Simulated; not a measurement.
# Ca2ZnN2, LDA: a self-consistent calculation at fixed positions

Program: an electronic-structure code (development build), plane waves with its own PAW datasets. The cell is disordered. It was generated, and needn't be a real material.

## Input

Lengths are in Å, energies in eV and positions fractional. Keys for the starting density, mixing and convergence are left out.

```yaml
crystal:
  lattice:
    - [3.869254, -0.390979, 0.963793]
    - [-0.046873, 4.373765, -0.392479]
    - [-0.162625, -0.179323, 5.344357]
  atoms:
    - { symbol: Ca, position: [0.242525, 0.462424, 0.917187] }
    - { symbol: Ca, position: [0.600299, 0.108286, 0.254402] }
    - { symbol: Zn, position: [0.998751, 0.723558, 0.425364] }
    - { symbol: "N", position: [0.46899, 0.621564, 0.480435] }
    - { symbol: "N", position: [0.811443, 0.795569, 0.837444] }
kpoints:
  mp_grid: { grid: [5, 4, 4], shift: [0.5, 0.0, 0.0] }
magnetization:
  spin_polarized: false
scf:
  occupations: { method: gaussian, width: 0.0324 }
  lower_state_search: "off"
hamiltonian:
  pseudopotentials: { kind: paw }
  xc: lda
basis:
  ecutwfc: 420
```

## Result

- Free energy: -7538.5867 eV per cell, -1507.7173 eV per atom (its zero depends on the PAW datasets)
- Energy extrapolated to zero smearing: -7538.5860 eV per cell
- Valence electrons: 42
- k-points at the start of the run: 42
- Spin: not polarised

Electrons near each atom are the smooth valence density's integral over a sphere (radii in Å: Ca 1.40, Zn 1.40, N 1.02). The spheres may overlap, only waves up to 11 Å⁻¹ are summed, and the values aren't ionic charges.

| Atom | Electrons |
|---|---|
| Ca 1 | 8.52 |
| Ca 2 | 8.58 |
| Zn 3 | 11.51 |
| N 4 | 4.60 |
| N 5 | 4.49 |

Long-wave Fourier components of the smooth valence density, as the integral over the cell of the density times exp(-iG·r), in electrons:

| h k l | d, Å | Re | Im |
|---|---|---|---|
| 0 0 1 | 5.201 | -4.78 | -5.32 |
| 0 1 0 | 4.334 | -4.88 | 10.8 |
| 1 0 0 | 3.892 | 1.86 | 0.30 |
| 0 1 -1 | 3.502 | 1.20 | -3.75 |
| 1 0 1 | 3.469 | 0.62 | -0.10 |
| 0 1 1 | 3.180 | -2.40 | -14.8 |
| 1 -1 0 | 3.061 | -0.52 | -0.51 |
| 1 -1 1 | 2.948 | -4.07 | 18.4 |
| 1 0 -1 | 2.852 | -6.30 | -4.76 |
| 1 1 0 | 2.754 | -3.92 | 18.2 |
| 0 0 2 | 2.600 | 3.52 | 14.2 |
| 1 1 1 | 2.519 | 0.57 | -1.34 |
| 1 -1 -1 | 2.409 | 7.09 | 0.60 |
| 1 0 2 | 2.397 | 6.70 | -0.46 |

This state isn't known to be the ground state.
